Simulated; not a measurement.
# Sn4F10Cu, PBE: a self-consistent calculation at fixed positions

Program: an electronic-structure code (development build), plane waves with its own PAW datasets. The system is an isolated atom, molecule or cluster in a periodic box.

## Input

Lengths are in Å, energies in eV and positions fractional. Keys for the starting density, mixing and convergence are left out.

```yaml
crystal:
  lattice:
    - [15.566425, 0.0, 0.0]
    - [0.0, 12.598003, 0.0]
    - [0.0, 0.0, 15.307686]
  atoms:
    - { symbol: Sn, position: [0.591925635, 0.401175956, 0.695670526] }
    - { symbol: F, position: [0.513061464, 0.424142481, 0.604842552] }
    - { symbol: F, position: [0.687221396, 0.43993662, 0.633622343] }
    - { symbol: F, position: [0.561708921, 0.621199494, 0.560597316] }
    - { symbol: F, position: [0.31276068, 0.372156936, 0.57763362] }
    - { symbol: Sn, position: [0.299271027, 0.503291908, 0.611458769] }
    - { symbol: F, position: [0.393696397, 0.537858084, 0.543751596] }
    - { symbol: F, position: [0.611784426, 0.44430197, 0.454330922] }
    - { symbol: Sn, position: [0.700728973, 0.487933283, 0.3863561] }
    - { symbol: F, position: [0.684162724, 0.630212817, 0.42694919] }
    - { symbol: F, position: [0.32179428, 0.551417471, 0.370837902] }
    - { symbol: F, position: [0.43827376, 0.369787183, 0.446005525] }
    - { symbol: Sn, position: [0.412609412, 0.595525289, 0.304329474] }
    - { symbol: Cu, position: [0.499154555, 0.500682598, 0.50421424], spin: 1 }
    - { symbol: F, position: [0.487135635, 0.580109298, 0.398669943] }
kpoints:
  mp_grid: { grid: [1, 1, 1], shift: [0.0, 0.0, 0.0] }
magnetization:
  spin_polarized: true
scf:
  occupations: { method: fermi_dirac }
hamiltonian:
  pseudopotentials: { kind: paw }
  xc: pbe
basis:
  ecutwfc: 420
```

## Result

- Free energy: -38799.4527 eV per cell, -2586.6302 eV per atom (its zero depends on the PAW datasets)
- Energy extrapolated to zero smearing: -38799.4231 eV per cell
- Valence electrons: 145
- k-points at the start of the run: 1
- Spin: collinear
- Total spin moment of the cell: about 1.0 μB

Electrons near each atom are the smooth valence density's integral over a sphere (radii in Å: Sn 1.40, F 0.96, Cu 1.40). The spheres may overlap, only waves up to 11 Å⁻¹ are summed, and the values aren't ionic charges. The spin moments are the program's own, from other spheres that don't overlap.

| Atom | Electrons | Spin moment, μB |
|---|---|---|
| Sn 1 | 12.69 | 0.00 |
| F 2 | 6.81 | 0.02 |
| F 3 | 6.75 | 0.00 |
| F 4 | 6.62 | 0.14 |
| F 5 | 6.81 | 0.00 |
| Sn 6 | 13.02 | 0.00 |
| F 7 | 6.85 | 0.01 |
| F 8 | 6.81 | 0.01 |
| Sn 9 | 12.67 | 0.00 |
| F 10 | 6.69 | 0.00 |
| F 11 | 6.75 | 0.00 |
| F 12 | 6.61 | 0.14 |
| Sn 13 | 12.73 | 0.00 |
| Cu 14 | 19.42 | 0.64 |
| F 15 | 6.80 | 0.02 |

Long-wave Fourier components of the smooth valence density, as its integral over the cell times exp(-iG·r), in electrons:

| h k l | d, Å | Re | Im |
|---|---|---|---|
| 1 0 0 | 15.566 | -98.8 | 0.55 |
| 0 0 1 | 15.308 | -108 | 0.98 |
| 0 1 0 | 12.598 | -125 | -1.98 |
| 1 0 1 | 10.915 | 73.7 | -0.46 |
| 1 0 -1 | 10.915 | 74.9 | 0.35 |
| 1 1 0 | 9.793 | 87.6 | 0.61 |
| 1 -1 0 | 9.793 | 81.3 | -0.88 |
| 0 1 1 | 9.727 | 114 | 0.57 |
| 0 1 -1 | 9.727 | 73.5 | 2.28 |
| 1 1 1 | 8.249 | -76.5 | -0.50 |
| 1 1 -1 | 8.249 | -46.8 | -1.12 |
| 1 -1 1 | 8.249 | -53.9 | 0.94 |
| 1 -1 -1 | 8.249 | -80.4 | -0.11 |
| 2 0 0 | 7.783 | 15.9 | 0.11 |

This state isn't known to be the ground state.
